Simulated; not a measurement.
# Ge2Cd6, a composed functional: a self-consistent calculation at fixed positions

Program: an electronic-structure code (development build), plane waves with its own PAW datasets. The cell is a known structure type with other elements put in, then strained and with its atoms displaced. It was generated, and needn't be a real material.

## Input

Lengths are in Å, energies in eV and positions fractional. Keys for the starting density, mixing and convergence are left out.

```yaml
crystal:
  lattice:
    - [4.923422, 3.977833, 0.011436]
    - [4.980885, -4.049022, 0.024257]
    - [-0.021357, 0.009504, -5.852795]
  atoms:
    - { symbol: Ge, position: [0.766192, 0.241884, 0.726906] }
    - { symbol: Ge, position: [0.219784, 0.758061, 0.266518] }
    - { symbol: Cd, position: [0.4961, 0.495795, 0.989017] }
    - { symbol: Cd, position: [0.493151, 0.510788, 0.508864] }
    - { symbol: Cd, position: [0.321837, 0.020337, 0.75228] }
    - { symbol: Cd, position: [0.682016, 0.960891, 0.251905] }
    - { symbol: Cd, position: [0.020793, 0.307029, 0.23676] }
    - { symbol: Cd, position: [0.973717, 0.675498, 0.738611] }
kpoints:
  mp_grid: { grid: [2, 2, 2], shift: [0, 0, 0] }
magnetization:
  spin_polarized: false
scf:
  occupations: { method: cold, width: 0.0502 }
hamiltonian:
  pseudopotentials: { kind: paw }
  xc: { exchange: pbesol, correlation: pbesol, exx: { coeff: 0.055 } }
basis:
  ecutwfc: 420
```

## Result

The hybrid ran on the mesh above. Its free energy and density were then corrected to a 3×3×3 mesh, by adding the change that a PBEsol run showed between the two meshes.

- Free energy: -57643.3159 eV per cell, -7205.4145 eV per atom (its zero depends on the PAW datasets)
- Valence electrons: 148
- k-points at the start of the run: 8
- Spin: not polarised

Electrons near each atom are the smooth valence density's integral over a sphere (radii in Å: Ge 1.40, Cd 1.40). The spheres may overlap, only waves up to 11 Å⁻¹ are summed, and the values aren't ionic charges.

| Atom | Electrons |
|---|---|
| Ge 1 | 12.69 |
| Ge 2 | 12.65 |
| Cd 3 | 18.77 |
| Cd 4 | 18.86 |
| Cd 5 | 18.52 |
| Cd 6 | 18.52 |
| Cd 7 | 18.51 |
| Cd 8 | 18.53 |

Long-wave Fourier components of the smooth valence density, as its integral over the cell times exp(-iG·r), in electrons:

| h k l | d, Å | Re | Im |
|---|---|---|---|
| 0 1 0 | 6.280 | -13.8 | 2.02 |
| 1 0 0 | 6.192 | -12.0 | -0.25 |
| 0 0 1 | 5.853 | -2.85 | 2.16 |
| 1 1 0 | 4.952 | 19.8 | -0.74 |
| 0 1 -1 | 4.297 | 0.86 | -0.13 |
| 0 1 1 | 4.266 | -0.99 | -6.69 |
| 1 0 -1 | 4.258 | -2.43 | 2.50 |
| 1 0 1 | 4.249 | 2.00 | -4.35 |
| 1 -1 0 | 4.013 | -6.54 | 1.62 |
| 1 1 -1 | 3.794 | -3.68 | -2.51 |
| 1 1 1 | 3.767 | -1.62 | 0.00 |
| 1 -1 1 | 3.315 | 53.7 | -1.17 |
| 1 -1 -1 | 3.305 | -48.5 | 1.55 |
| 0 2 0 | 3.140 | 14.9 | -0.16 |

This state isn't known to be the ground state.
